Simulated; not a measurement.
# Ba2F2Zn2P2, r2SCAN: a self-consistent calculation at fixed positions

Program: an electronic-structure code (development build), plane waves with its own PAW datasets. The cell is a known structure type with other elements put in, then strained and with its atoms displaced. It was generated, and needn't be a real material.

## Input

Lengths are in Å, energies in eV and positions fractional. Keys for the starting density, mixing and convergence are left out.

```yaml
crystal:
  lattice:
    - [4.1985, -0.043756, 0.044286]
    - [-0.043756, 4.214809, -0.030727]
    - [0.097574, -0.0677, 9.373838]
  atoms:
    - { symbol: Ba, position: [0.690754, 0.767894, 0.358871] }
    - { symbol: Ba, position: [0.225451, 0.27473, 0.62689] }
    - { symbol: F, position: [0.202359, 0.716458, 0.500724] }
    - { symbol: F, position: [0.728764, 0.287715, 0.507958] }
    - { symbol: Zn, position: [0.22117, 0.7521, 0.996611] }
    - { symbol: Zn, position: [0.725864, 0.249859, 0.983132] }
    - { symbol: P, position: [0.177668, 0.220984, 0.140837] }
    - { symbol: P, position: [0.742102, 0.768954, 0.82897] }
kpoints:
  mp_grid: { grid: [4, 4, 2], shift: [0.5, 0.0, 0.5] }
magnetization:
  spin_polarized: false
scf:
  occupations: { method: fermi_dirac }
  lower_state_search: "off"
hamiltonian:
  pseudopotentials: { kind: paw }
  xc: r2scan
basis:
  ecutwfc: 500
```

## Result

- Free energy: -21727.5263 eV per cell, -2715.9408 eV per atom (its zero depends on the PAW datasets)
- Energy extrapolated to zero smearing: -21727.5262 eV per cell
- Valence electrons: 68
- k-points at the start of the run: 16
- Spin: not polarised

Electrons near each atom are the smooth valence density's integral over a sphere (radii in Å: Ba 1.40, F 0.96, Zn 1.40, P 1.39). The spheres may overlap, only waves up to 11 Å⁻¹ are summed, and the values aren't ionic charges.

| Atom | Electrons |
|---|---|
| Ba 1 | 7.39 |
| Ba 2 | 7.50 |
| F 3 | 6.82 |
| F 4 | 6.81 |
| Zn 5 | 11.21 |
| Zn 6 | 11.22 |
| P 7 | 4.50 |
| P 8 | 4.48 |

Long-wave Fourier components of the smooth valence density, as its integral over the cell times exp(-iG·r), in electrons:

| h k l | d, Å | Re | Im |
|---|---|---|---|
| 0 0 1 | 9.372 | 2.70 | 1.84 |
| 0 0 2 | 4.686 | 28.7 | 1.17 |
| 0 1 0 | 4.214 | -1.94 | 0.05 |
| 1 0 0 | 4.197 | 1.39 | 0.24 |
| 0 1 -1 | 3.864 | -0.22 | 1.10 |
| 1 0 1 | 3.861 | 2.20 | 0.76 |
| 0 1 1 | 3.823 | 7.26 | -1.23 |
| 1 0 -1 | 3.801 | -0.96 | -0.64 |
| 1 0 2 | 3.159 | -10.2 | -4.32 |
| 0 1 -2 | 3.156 | 7.40 | -2.08 |
| 0 0 3 | 3.124 | 7.84 | 3.91 |
| 0 1 2 | 3.111 | -12.5 | -0.11 |
| 1 0 -2 | 3.095 | 12.5 | 1.66 |
| 1 -1 0 | 3.005 | -17.4 | -1.94 |

This state isn't known to be the ground state.
